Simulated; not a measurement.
# Cs2Gd2Zn2Se6, PBE: a self-consistent calculation at fixed positions

Program: an electronic-structure code (development build), plane waves with its own PAW datasets. The cell is strained, with displaced atoms. It was generated, and needn't be a real material.

## Input

Lengths are in Å, energies in eV and positions fractional. Keys for the starting density, mixing and convergence are left out.

```yaml
crystal:
  lattice:
    - [4.35902, -0.058794, -0.06097]
    - [2.29069, -8.157541, -0.129193]
    - [0.161024, -0.137858, -11.084051]
  atoms:
    - { symbol: Cs, position: [0.671591, 0.520747, 0.738561] }
    - { symbol: Cs, position: [0.28859, 0.487967, 0.274545] }
    - { symbol: Gd, position: [0.997233, 0.050126, 0.001502] }
    - { symbol: Gd, position: [0.045102, 0.960934, 0.512081] }
    - { symbol: Zn, position: [0.42616, 0.105589, 0.767024] }
    - { symbol: Zn, position: [0.565003, 0.914046, 0.226192] }
    - { symbol: Se, position: [0.358948, 0.262565, 0.925341] }
    - { symbol: Se, position: [0.654172, 0.737274, 0.429937] }
    - { symbol: Se, position: [0.641251, 0.760346, 0.059573] }
    - { symbol: Se, position: [0.305456, 0.195918, 0.542562] }
    - { symbol: Se, position: [0.067519, 0.908925, 0.730343] }
    - { symbol: Se, position: [0.98327, 0.10802, 0.254331] }
kpoints:
  mp_grid: { grid: [4, 3, 2], shift: [0.5, 0.0, 0.0] }
magnetization:
  spin_polarized: false
scf:
  occupations: { method: fermi_dirac }
  lower_state_search: "off"
hamiltonian:
  pseudopotentials: { kind: paw }
  xc: pbe
basis:
  ecutwfc: 420
```

## Result

- Free energy: -69458.6114 eV per cell, -5788.2176 eV per atom (its zero depends on the PAW datasets)
- Energy extrapolated to zero smearing: -69457.7425 eV per cell
- Valence electrons: 174
- k-points at the start of the run: 12
- Spin: not polarised

Electrons near each atom are the smooth valence density's integral over a sphere (radii in Å: Cs 1.40, Gd 1.40, Zn 1.40, Se 1.40). The spheres may overlap, only waves up to 11 Å⁻¹ are summed, and the values aren't ionic charges.

| Atom | Electrons |
|---|---|
| Cs 1 | 6.69 |
| Cs 2 | 6.69 |
| Gd 3 | 15.76 |
| Gd 4 | 15.97 |
| Zn 5 | 11.34 |
| Zn 6 | 11.27 |
| Se 7 | 15.22 |
| Se 8 | 15.02 |
| Se 9 | 15.04 |
| Se 10 | 15.06 |
| Se 11 | 15.17 |
| Se 12 | 15.02 |

Long-wave Fourier components of the smooth valence density, as its integral over the cell times exp(-iG·r), in electrons:

| h k l | d, Å | Re | Im |
|---|---|---|---|
| 0 0 1 | 11.078 | -1.93 | -0.09 |
| 0 1 0 | 8.124 | 63.1 | -2.21 |
| 0 1 1 | 6.628 | 13.3 | -6.39 |
| 0 1 -1 | 6.478 | -17.4 | -10.4 |
| 0 0 2 | 5.539 | 9.23 | 0.37 |
| 0 1 2 | 4.629 | 11.5 | -10.1 |
| 0 1 -2 | 4.526 | -6.45 | 11.6 |
| 1 1 0 | 4.236 | -10.3 | -15.4 |
| 1 0 0 | 4.180 | 1.15 | -9.90 |
| 0 2 0 | 4.062 | -2.25 | -10.2 |
| 1 1 1 | 4.002 | -14.8 | 8.62 |
| 1 0 1 | 3.938 | 14.9 | 7.28 |
| 1 1 -1 | 3.913 | 11.5 | 0.45 |
| 1 0 -1 | 3.885 | -28.9 | 7.21 |

This state isn't known to be the ground state.
